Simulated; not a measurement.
# Bi2Mn2Cl2Se4, r2SCAN: a self-consistent calculation at fixed positions

Program: an electronic-structure code (development build), plane waves with its own PAW datasets. The cell is a known structure type with other elements put in, at an estimated volume. It was generated, and needn't be a real material.

## Input

Lengths are in Å, energies in eV and positions fractional. Keys for the starting density, mixing and convergence are left out.

```yaml
crystal:
  lattice:
    - [0.0, 3.930509, 0.0]
    - [6.403486, -1.965255, 0.0]
    - [0.146785, 0.0, -9.556051]
  atoms:
    - { symbol: Bi, position: [0.28679, 0.57358, 0.31286] }
    - { symbol: Bi, position: [0.71321, 0.42642, 0.68714] }
    - { symbol: Mn, position: [0.0, 0.0, 0.5] }
    - { symbol: Mn, position: [0.0, 0.0, 0.0] }
    - { symbol: Cl, position: [0.36088, 0.72176, 0.9234] }
    - { symbol: Cl, position: [0.63912, 0.27824, 0.0766] }
    - { symbol: Se, position: [0.92128, 0.84256, 0.25835] }
    - { symbol: Se, position: [0.07872, 0.15744, 0.74165] }
    - { symbol: Se, position: [0.35803, 0.71606, 0.55798] }
    - { symbol: Se, position: [0.64197, 0.28394, 0.44202] }
kpoints:
  mp_grid: { grid: [5, 3, 2], shift: [0.0, 0.0, 0.5] }
magnetization:
  spin_polarized: false
scf:
  occupations: { method: fermi_dirac }
  lower_state_search: "off"
hamiltonian:
  pseudopotentials: { kind: paw }
  xc: r2scan
basis:
  ecutwfc: 500
```

## Result

- Free energy: -56710.1086 eV per cell, -5671.0109 eV per atom (its zero depends on the PAW datasets)
- Energy extrapolated to zero smearing: -56709.8878 eV per cell
- Valence electrons: 138
- k-points at the start of the run: 15
- Spin: not polarised

Electrons near each atom are the smooth valence density's integral over a sphere (radii in Å: Bi 1.40, Mn 1.40, Cl 1.28, Se 1.40). The spheres may overlap, only waves up to 11 Å⁻¹ are summed, and the values aren't ionic charges.

| Atom | Electrons |
|---|---|
| Bi 1 | 12.84 |
| Bi 2 | 12.84 |
| Mn 3 | 14.17 |
| Mn 4 | 13.81 |
| Cl 5 | 6.15 |
| Cl 6 | 6.15 |
| Se 7 | 15.16 |
| Se 8 | 15.16 |
| Se 9 | 15.18 |
| Se 10 | 15.18 |

Long-wave Fourier components of the smooth valence density, as its integral over the cell times exp(-iG·r), in electrons:

| h k l | d, Å | Re | Im |
|---|---|---|---|
| 0 0 1 | 9.556 | -29.2 | 0.00 |
| 0 1 0 | 6.403 | 12.3 | 0.00 |
| 0 1 1 | 5.357 | 29.0 | 0.00 |
| 0 1 -1 | 5.282 | -7.09 | 0.00 |
| 0 0 2 | 4.778 | 9.14 | 0.00 |
| 0 1 2 | 3.858 | 17.5 | 0.00 |
| 0 1 -2 | 3.801 | 16.7 | 0.00 |
| 1 -1 0 | 3.757 | 19.3 | 0.00 |
| 1 0 0 | 3.757 | 19.3 | 0.00 |
| 1 0 1 | 3.502 | 14.2 | 0.00 |
| 1 -1 -1 | 3.502 | 14.2 | 0.00 |
| 1 -1 1 | 3.491 | 4.90 | 0.00 |
| 1 0 -1 | 3.491 | 4.90 | 0.00 |
| 0 2 0 | 3.201 | -5.26 | 0.00 |

This state isn't known to be the ground state.
